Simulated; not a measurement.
# Y2H6, r2SCAN: a self-consistent calculation at fixed positions

Program: an electronic-structure code (development build), plane waves with its own PAW datasets. The cell is a known structure type with other elements put in, then strained and with its atoms displaced. It was generated, and needn't be a real material.

## Input

Lengths are in Å, energies in eV and positions fractional. Keys for the starting density, mixing and convergence are left out.

```yaml
crystal:
  lattice:
    - [2.486144, 4.297054, 0.022698]
    - [-2.420818, 4.259338, 0.045508]
    - [-0.041947, -2.817307, 4.318739]
  atoms:
    - { symbol: "Y", position: [0.926469, 0.979183, 0.993] }
    - { symbol: "Y", position: [0.468284, 0.522408, 0.483946] }
    - { symbol: H, position: [0.887137, 0.621877, 0.796932] }
    - { symbol: H, position: [0.233188, 0.889998, 0.727833] }
    - { symbol: H, position: [0.57256, 0.27065, 0.737068] }
    - { symbol: H, position: [0.143478, 0.429722, 0.291685] }
    - { symbol: H, position: [0.771357, 0.085579, 0.22103] }
    - { symbol: H, position: [0.36688, 0.786147, 0.280822] }
kpoints:
  mp_grid: { grid: [5, 5, 4], shift: [0.5, 0.5, 0.5] }
magnetization:
  spin_polarized: false
scf:
  occupations: { method: fermi_dirac }
  lower_state_search: "off"
hamiltonian:
  pseudopotentials: { kind: paw }
  xc: r2scan
basis:
  ecutwfc: 500
```

## Result

- Free energy: -7811.0938 eV per cell, -976.3867 eV per atom (its zero depends on the PAW datasets)
- Energy extrapolated to zero smearing: -7811.0937 eV per cell
- Valence electrons: 28
- k-points at the start of the run: 50
- Spin: not polarised

Electrons near each atom are the smooth valence density's integral over a sphere (radii in Å: Y 1.40, H 0.66). The spheres may overlap, only waves up to 11 Å⁻¹ are summed, and the values aren't ionic charges.

| Atom | Electrons |
|---|---|
| Y 1 | 9.47 |
| Y 2 | 9.33 |
| H 3 | 0.84 |
| H 4 | 0.73 |
| H 5 | 0.76 |
| H 6 | 0.81 |
| H 7 | 0.93 |
| H 8 | 0.79 |

Long-wave Fourier components of the smooth valence density, as the integral over the cell of the density times exp(-iG·r), in electrons:

| h k l | d, Å | Re | Im |
|---|---|---|---|
| 0 0 1 | 4.341 | -0.17 | -0.37 |
| 1 0 0 | 4.070 | -0.49 | 1.30 |
| 1 1 -1 | 4.045 | -1.36 | 4.05 |
| 0 1 0 | 4.041 | 0.11 | 2.18 |
| 1 1 0 | 3.602 | 12.0 | 4.34 |
| 1 0 -1 | 3.580 | 12.8 | 3.98 |
| 0 1 -1 | 3.520 | 12.4 | -0.61 |
| 0 1 1 | 2.600 | 8.66 | 0.39 |
| 1 0 1 | 2.592 | 7.92 | 4.01 |
| 1 1 -2 | 2.571 | 7.53 | 1.94 |
| 2 1 -1 | 2.482 | 3.87 | 4.25 |
| 1 -1 0 | 2.453 | 6.01 | 2.41 |
| 1 2 -1 | 2.449 | 5.59 | 2.04 |
| 1 1 1 | 2.241 | -0.65 | 1.63 |

This state isn't known to be the ground state.
